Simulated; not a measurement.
# Au6Cd10, r2SCAN: a self-consistent calculation at fixed positions

Program: an electronic-structure code (development build), plane waves with its own PAW datasets. The cell is a known structure type with other elements put in, at an estimated volume, with no exact symmetry. It was generated, and needn't be a real material.

## Input

Lengths are in Å, energies in eV and positions fractional. Keys for the starting density, mixing and convergence are left out.

```yaml
crystal:
  lattice:
    - [-0.09960644, -0.04352771, 5.39433695]
    - [5.3870091, -5.57095638, 2.64096392]
    - [5.46579291, 5.55013375, -2.84062432]
  atoms:
    - { symbol: Au, position: [0.632818, 0.523962, 0.807491] }
    - { symbol: Au, position: [0.171445, 0.144121, 0.521677] }
    - { symbol: Au, position: [0.321291, 0.489726, 0.170699] }
    - { symbol: Au, position: [0.863725, 0.835342, 0.500571] }
    - { symbol: Au, position: [0.252881, 0.017745, 0.975141] }
    - { symbol: Au, position: [0.748219, 0.966379, 0.002793] }
    - { symbol: Cd, position: [0.228086, 0.839113, 0.301678] }
    - { symbol: Cd, position: [0.057855, 0.676172, 0.84286] }
    - { symbol: Cd, position: [0.823898, 0.151274, 0.683342] }
    - { symbol: Cd, position: [0.887166, 0.299986, 0.146855] }
    - { symbol: Cd, position: [0.348834, 0.312594, 0.84346] }
    - { symbol: Cd, position: [0.391619, 0.865204, 0.689737] }
    - { symbol: Cd, position: [0.737789, 0.670437, 0.123968] }
    - { symbol: Cd, position: [0.54461, 0.148703, 0.319623] }
    - { symbol: Cd, position: [0.769571, 0.473229, 0.493251] }
    - { symbol: Cd, position: [0.25116, 0.497177, 0.514576] }
kpoints:
  mp_grid: { grid: [4, 3, 3], shift: [0.0, 0.0, 0.5] }
magnetization:
  spin_polarized: false
scf:
  occupations: { method: fermi_dirac, width: 0.1185 }
  lower_state_search: "off"
hamiltonian:
  pseudopotentials: { kind: paw }
  xc: r2scan
basis:
  ecutwfc: 500
```

## Result

- Free energy: -161664.4908 eV per cell, -10104.0307 eV per atom (its zero depends on the PAW datasets)
- Energy extrapolated to zero smearing: -161664.4047 eV per cell
- Valence electrons: 314
- k-points at the start of the run: 19
- Spin: not polarised

Electrons near each atom are the smooth valence density's integral over a sphere (radii in Å: Au 1.40, Cd 1.40). The spheres may overlap, only waves up to 11 Å⁻¹ are summed, and the values aren't ionic charges.

| Atom | Electrons |
|---|---|
| Au 1 | 17.98 |
| Au 2 | 17.96 |
| Au 3 | 17.85 |
| Au 4 | 17.85 |
| Au 5 | 17.96 |
| Au 6 | 17.97 |
| Cd 7 | 18.67 |
| Cd 8 | 18.71 |
| Cd 9 | 18.81 |
| Cd 10 | 18.66 |
| Cd 11 | 18.76 |
| Cd 12 | 18.87 |
| Cd 13 | 18.74 |
| Cd 14 | 18.70 |
| Cd 15 | 18.83 |
| Cd 16 | 18.89 |

Long-wave Fourier components of the smooth valence density, as its integral over the cell times exp(-iG·r), in electrons:

| h k l | d, Å | Re | Im |
|---|---|---|---|
| 0 1 0 | 7.766 | -3.46 | -1.24 |
| 0 0 1 | 7.734 | -5.82 | 9.70 |
| 0 1 -1 | 5.538 | 3.01 | 4.72 |
| 0 1 1 | 5.424 | 0.56 | 8.51 |
| 1 0 -1 | 4.900 | -14.1 | 8.37 |
| 1 1 -1 | 4.878 | -13.5 | 0.55 |
| 1 0 0 | 4.817 | -0.09 | -4.09 |
| 1 1 0 | 4.758 | 5.58 | 2.76 |
| 0 2 0 | 3.883 | 14.8 | -0.85 |
| 0 0 2 | 3.867 | 7.65 | -6.86 |
| 1 1 -2 | 3.693 | 2.12 | 7.07 |
| 1 0 -2 | 3.685 | 2.43 | 24.8 |
| 1 -1 -1 | 3.666 | 8.89 | -11.2 |
| 1 -1 0 | 3.647 | 3.13 | -16.0 |

This state isn't known to be the ground state.
